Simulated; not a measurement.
# F6Cs2Hg, r2SCAN: a self-consistent calculation at fixed positions

Program: an electronic-structure code (development build), plane waves with its own PAW datasets. The cell is a known structure type with other elements put in, at an estimated volume. It was generated, and needn't be a real material.

## Input

Lengths are in Å, energies in eV and positions fractional. Keys for the starting density, mixing and convergence are left out.

```yaml
crystal:
  lattice:
    - [-3.20223, 3.20223, 4.525556]
    - [3.20223, -3.20223, 4.525556]
    - [3.20223, 3.20223, -4.525556]
  atoms:
    - { symbol: F, position: [0.199, 0.199, 0.0] }
    - { symbol: F, position: [0.801, 0.801, 0.0] }
    - { symbol: F, position: [0.197, 0.197, 0.394] }
    - { symbol: F, position: [0.197, 0.803, 0.0] }
    - { symbol: F, position: [0.803, 0.803, 0.606] }
    - { symbol: F, position: [0.803, 0.197, 0.0] }
    - { symbol: Cs, position: [0.75, 0.25, 0.5] }
    - { symbol: Cs, position: [0.25, 0.75, 0.5] }
    - { symbol: Hg, position: [0.0, 0.0, 0.0] }
kpoints:
  mp_grid: { grid: [4, 4, 4], shift: [0.0, 0.0, 0.0] }
magnetization:
  spin_polarized: false
scf:
  occupations: { method: fermi_dirac }
  lower_state_search: "off"
hamiltonian:
  pseudopotentials: { kind: paw }
  xc: r2scan
basis:
  ecutwfc: 500
```

## Result

- Free energy: -30052.3352 eV per cell, -3339.1484 eV per atom (its zero depends on the PAW datasets)
- Energy extrapolated to zero smearing: -30052.2100 eV per cell
- Valence electrons: 80
- k-points at the start of the run: 13
- Spin: not polarised

Electrons near each atom are the smooth valence density's integral over a sphere (radii in Å: F 0.96, Cs 1.40, Hg 1.40). The spheres may overlap, only waves up to 11 Å⁻¹ are summed, and the values aren't ionic charges.

| Atom | Electrons |
|---|---|
| F 1 | 6.86 |
| F 2 | 6.86 |
| F 3 | 6.87 |
| F 4 | 6.87 |
| F 5 | 6.87 |
| F 6 | 6.87 |
| Cs 7 | 6.68 |
| Cs 8 | 6.68 |
| Hg 9 | 21.39 |

Long-wave Fourier components of the smooth valence density, as its integral over the cell times exp(-iG·r), in electrons:

| h k l | d, Å | Re | Im |
|---|---|---|---|
| 1 0 -1 | 5.228 | 29.1 | 0.00 |
| 0 1 0 | 5.228 | 29.1 | 0.00 |
| 0 1 -1 | 5.228 | 29.1 | 0.00 |
| 1 0 0 | 5.228 | 29.1 | 0.00 |
| 0 0 1 | 4.529 | 20.5 | 0.00 |
| 1 -1 0 | 4.529 | 20.5 | 0.00 |
| 1 1 -1 | 4.526 | 20.3 | 0.00 |
| 1 -1 1 | 3.202 | 13.2 | 0.00 |
| 1 -1 -1 | 3.202 | 13.2 | 0.00 |
| 0 2 -1 | 3.201 | 12.9 | 0.00 |
| 1 1 -2 | 3.201 | 12.9 | 0.00 |
| 2 0 -1 | 3.201 | 12.9 | 0.00 |
| 1 1 0 | 3.201 | 12.9 | 0.00 |
| 0 1 1 | 2.731 | 9.25 | 0.00 |

This state isn't known to be the ground state.
